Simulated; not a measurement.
# Hf6Al2Fe, PBE: a self-consistent calculation at fixed positions

Program: an electronic-structure code (development build), plane waves with its own PAW datasets. The cell is a known structure type with other elements put in, at an estimated volume. It was generated, and needn't be a real material.

## Input

Lengths are in Å, energies in eV and positions fractional. Keys for the starting density, mixing and convergence are left out.

```yaml
crystal:
  lattice:
    - [8.330976, 0.0, 0.0]
    - [-4.165488, 7.21484, 0.0]
    - [0.0, 0.0, 3.534357]
  atoms:
    - { symbol: Hf, position: [0.2531, 0.0, 0.5] }
    - { symbol: Hf, position: [0.7469, 0.7469, 0.5] }
    - { symbol: Hf, position: [0.0, 0.2531, 0.5] }
    - { symbol: Al, position: [0.3333, 0.6667, 0.5] }
    - { symbol: Al, position: [0.6667, 0.3333, 0.5] }
    - { symbol: Fe, position: [0.0, 0.0, 0.0] }
    - { symbol: Hf, position: [0.6035, 0.0, 0.0] }
    - { symbol: Hf, position: [0.3965, 0.3965, 0.0] }
    - { symbol: Hf, position: [0.0, 0.6035, 0.0] }
kpoints:
  mp_grid: { grid: [3, 3, 5], shift: [0.0, 0.0, 0.5] }
magnetization:
  spin_polarized: false
scf:
  occupations: { method: fermi_dirac }
  lower_state_search: "off"
hamiltonian:
  pseudopotentials: { kind: paw }
  xc: pbe
basis:
  ecutwfc: 420
```

## Result

- Free energy: -99884.3478 eV per cell, -11098.2609 eV per atom (its zero depends on the PAW datasets)
- Energy extrapolated to zero smearing: -99884.1664 eV per cell
- Valence electrons: 178
- k-points at the start of the run: 12
- Spin: not polarised

Electrons near each atom are the smooth valence density's integral over a sphere (radii in Å: Hf 1.40, Al 1.40, Fe 1.40). The spheres may overlap, only waves up to 11 Å⁻¹ are summed, and the values aren't ionic charges.

| Atom | Electrons |
|---|---|
| Hf 1 | 23.77 |
| Hf 2 | 23.77 |
| Hf 3 | 23.77 |
| Al 4 | 1.98 |
| Al 5 | 1.98 |
| Fe 6 | 15.68 |
| Hf 7 | 23.69 |
| Hf 8 | 23.69 |
| Hf 9 | 23.69 |

Long-wave Fourier components of the smooth valence density, as its integral over the cell times exp(-iG·r), in electrons:

| h k l | d, Å | Re | Im |
|---|---|---|---|
| 1 0 0 | 7.215 | 21.6 | 0.00 |
| 0 1 0 | 7.215 | 21.6 | 0.00 |
| 1 -1 0 | 7.215 | 21.6 | 0.00 |
| 1 1 0 | 4.165 | -32.8 | 2.80 |
| 2 -1 0 | 4.165 | -32.8 | -2.80 |
| 1 -2 0 | 4.165 | -32.8 | 2.80 |
| 2 0 0 | 3.607 | 21.9 | 0.00 |
| 0 2 0 | 3.607 | 21.9 | 0.00 |
| 2 -2 0 | 3.607 | 21.9 | 0.00 |
| 0 0 1 | 3.534 | 10.6 | 0.00 |
| 1 0 1 | 3.174 | -15.3 | 0.00 |
| 1 0 -1 | 3.174 | -15.3 | 0.00 |
| 0 1 1 | 3.174 | -15.3 | 0.00 |
| 0 1 -1 | 3.174 | -15.3 | 0.00 |

This state isn't known to be the ground state.
